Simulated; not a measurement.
# Fe3Au3Ho2, LDA: a self-consistent calculation at fixed positions

Program: an electronic-structure code (development build), plane waves with its own PAW datasets. The cell is a crystal's, with a point defect. It was generated, and needn't be a real material.

## Input

Lengths are in Å, energies in eV and positions fractional. Keys for the starting density, mixing and convergence are left out.

```yaml
crystal:
  lattice:
    - [3.710021, 6.448114, -0.018369]
    - [-3.722913, 6.455558, -0.015052]
    - [-0.00181, -0.010529, 4.083615]
  atoms:
    - { symbol: Fe, position: [0.749233, 0.251631, 0.516905] }
    - { symbol: Fe, position: [0.242253, 0.991504, 0.490379] }
    - { symbol: Fe, position: [0.002488, 0.761871, 0.500436] }
    - { symbol: Au, position: [0.004323, 0.993148, 0.008682] }
    - { symbol: Au, position: [0.321274, 0.341419, 0.491427] }
    - { symbol: Au, position: [0.669333, 0.662676, 0.485592] }
    - { symbol: Ho, position: [0.418763, 0.574502, 0.99305] }
    - { symbol: Ho, position: [0.001548, 0.408191, 0.991667] }
kpoints:
  mp_grid: { grid: [3, 3, 5], shift: [0.5, 0.0, 0.5] }
magnetization:
  spin_polarized: false
scf:
  occupations: { method: fermi_dirac }
  lower_state_search: "off"
hamiltonian:
  pseudopotentials: { kind: paw }
  xc: lda
basis:
  ecutwfc: 420
```

## Result

- Free energy: -74043.8192 eV per cell, -9255.4774 eV per atom (its zero depends on the PAW datasets)
- Energy extrapolated to zero smearing: -74042.7885 eV per cell
- Valence electrons: 147
- k-points at the start of the run: 23
- Spin: not polarised

Electrons near each atom are the smooth valence density's integral over a sphere (radii in Å: Fe 1.40, Au 1.40, Ho 1.40). The spheres may overlap, only waves up to 11 Å⁻¹ are summed, and the values aren't ionic charges.

| Atom | Electrons |
|---|---|
| Fe 1 | 15.17 |
| Fe 2 | 15.16 |
| Fe 3 | 15.20 |
| Au 4 | 17.86 |
| Au 5 | 17.81 |
| Au 6 | 17.79 |
| Ho 7 | 18.89 |
| Ho 8 | 18.89 |

Long-wave Fourier components of the smooth valence density, as its integral over the cell times exp(-iG·r), in electrons:

| h k l | d, Å | Re | Im |
|---|---|---|---|
| 1 1 0 | 6.452 | 20.2 | -9.28 |
| 0 1 0 | 6.446 | -17.7 | -0.05 |
| 1 0 0 | 6.435 | 19.1 | -10.4 |
| 0 0 1 | 4.084 | -21.7 | -0.70 |
| 1 2 0 | 3.726 | 22.6 | -1.75 |
| 2 1 0 | 3.720 | 3.81 | 8.12 |
| 1 -1 0 | 3.716 | 24.6 | -3.98 |
| 1 1 -1 | 3.459 | 14.7 | -8.30 |
| 1 0 -1 | 3.453 | 15.4 | -7.40 |
| 0 1 -1 | 3.453 | -13.4 | 0.03 |
| 0 1 1 | 3.447 | -9.56 | -3.36 |
| 1 0 1 | 3.443 | 12.6 | -6.66 |
| 1 1 1 | 3.442 | 13.1 | -5.35 |
| 2 2 0 | 3.226 | 9.11 | 13.5 |

This state isn't known to be the ground state.
